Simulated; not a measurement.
# Na2Be2Ag2, a composed functional: a self-consistent calculation at fixed positions

Program: an electronic-structure code (development build), plane waves with its own PAW datasets. The cell is a known structure type with other elements put in, at an estimated volume. It was generated, and needn't be a real material.

## Input

Lengths are in Å, energies in eV and positions fractional. Keys for the starting density, mixing and convergence are left out.

```yaml
crystal:
  lattice:
    - [3.77253, 0.0, 0.0]
    - [-1.886265, 3.26711, 0.0]
    - [0.0, 0.0, 8.836807]
  atoms:
    - { symbol: Na, position: [0.0, 0.0, 0.0] }
    - { symbol: Na, position: [0.0, 0.0, 0.5] }
    - { symbol: Be, position: [0.3333, 0.6667, 0.75] }
    - { symbol: Be, position: [0.6666, 0.3333, 0.25] }
    - { symbol: Ag, position: [0.3333, 0.6667, 0.25] }
    - { symbol: Ag, position: [0.6666, 0.3333, 0.75] }
kpoints:
  mp_grid: { grid: [6, 6, 2], shift: [0.0, 0.0, 0.0] }
magnetization:
  spin_polarized: false
scf:
  occupations: { method: cold, width: 0.2208 }
  lower_state_search: "off"
hamiltonian:
  pseudopotentials: { kind: paw }
  xc: { exchange: r2scan, correlation: pbesol }
basis:
  ecutwfc: 500
```

## Result

- Free energy: -18390.2017 eV per cell, -3065.0336 eV per atom (its zero depends on the PAW datasets)
- Energy extrapolated to zero smearing: -18390.2022 eV per cell
- Valence electrons: 60
- k-points at the start of the run: 26
- Spin: not polarised

Electrons near each atom are the smooth valence density's integral over a sphere (radii in Å: Na 1.40, Be 1.31, Ag 1.40). The spheres may overlap, only waves up to 11 Å⁻¹ are summed, and the values aren't ionic charges.

| Atom | Electrons |
|---|---|
| Na 1 | 8.32 |
| Na 2 | 8.32 |
| Be 3 | 2.14 |
| Be 4 | 2.14 |
| Ag 5 | 18.32 |
| Ag 6 | 18.32 |

Long-wave Fourier components of the smooth valence density, as its integral over the cell times exp(-iG·r), in electrons:

| h k l | d, Å | Re | Im |
|---|---|---|---|
| 0 0 2 | 4.418 | -18.2 | 0.00 |
| 0 1 0 | 3.267 | -0.21 | 0.00 |
| 1 0 0 | 3.267 | -0.22 | 0.00 |
| 1 -1 0 | 3.267 | -0.22 | 0.00 |
| 0 1 1 | 3.064 | 21.2 | 0.00 |
| 0 1 -1 | 3.064 | -21.2 | 0.00 |
| 1 0 1 | 3.064 | -21.2 | -0.01 |
| 1 0 -1 | 3.064 | 21.2 | 0.01 |
| 1 -1 1 | 3.064 | 21.2 | 0.01 |
| 1 -1 -1 | 3.064 | -21.2 | -0.01 |
| 0 1 2 | 2.627 | 24.1 | 0.00 |
| 0 1 -2 | 2.627 | 24.1 | 0.00 |
| 1 0 2 | 2.627 | 24.2 | 0.00 |
| 1 0 -2 | 2.627 | 24.2 | 0.00 |

This state isn't known to be the ground state.
